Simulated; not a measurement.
# ReAl, r2SCAN with spin-orbit coupling: a self-consistent calculation at fixed positions

Program: an electronic-structure code (development build), plane waves with its own PAW datasets. The cell is a known structure type with other elements put in, at an estimated volume. It was generated, and needn't be a real material.

## Input

Lengths are in Å, energies in eV and positions fractional. Keys for the starting density, mixing and convergence are left out.

```yaml
crystal:
  lattice:
    - [3.053234, 0.0, 0.0]
    - [0.0, 3.053234, 0.0]
    - [0.0, 0.0, 3.053234]
  atoms:
    - { symbol: Re, position: [0.5, 0.5, 0.5] }
    - { symbol: Al, position: [0.0, 0.0, 0.0] }
kpoints:
  mp_grid: { grid: [6, 6, 6], shift: [0.5, 0.5, 0.5] }
magnetization:
  noncollinear: true
  spin_orbit: true
scf:
  occupations: { method: gaussian, width: 0.047 }
hamiltonian:
  pseudopotentials: { kind: paw_fr }
  xc: r2scan
basis:
  ecutwfc: 500
```

## Result

- Free energy: -11396.6374 eV per cell, -5698.3187 eV per atom (its zero depends on the PAW datasets)
- Energy extrapolated to zero smearing: -11396.6343 eV per cell
- Valence electrons: 18
- k-points at the start of the run: 10
- Spin: spinor wavefunctions, with every site's spin moment under 0.01 μB

Electrons near each atom are the smooth valence density's integral over a sphere (radii in Å: Re 1.40, Al 1.40). The spheres may overlap, only waves up to 11 Å⁻¹ are summed, and the values aren't ionic charges.

| Atom | Electrons |
|---|---|
| Re 1 | 13.81 |
| Al 2 | 2.72 |

Long-wave Fourier components of the smooth valence density, as its integral over the cell times exp(-iG·r), in electrons:

| h k l | d, Å | Re | Im |
|---|---|---|---|
| 0 0 1 | 3.053 | -7.84 | 0.00 |
| 0 1 0 | 3.053 | -7.84 | 0.00 |
| 1 0 0 | 3.053 | -7.84 | 0.00 |
| 0 1 1 | 2.159 | 5.11 | 0.00 |
| 0 1 -1 | 2.159 | 5.11 | 0.00 |
| 1 0 1 | 2.159 | 5.11 | 0.00 |
| 1 0 -1 | 2.159 | 5.11 | 0.00 |
| 1 1 0 | 2.159 | 5.11 | 0.00 |
| 1 -1 0 | 2.159 | 5.11 | 0.00 |
| 1 1 1 | 1.763 | -3.70 | 0.00 |
| 1 1 -1 | 1.763 | -3.70 | 0.00 |
| 1 -1 1 | 1.763 | -3.70 | 0.00 |
| 1 -1 -1 | 1.763 | -3.70 | 0.00 |
| 0 0 2 | 1.527 | 2.27 | 0.00 |

A later search on this cell and these settings reached a lower state, so the state above isn't the ground state.
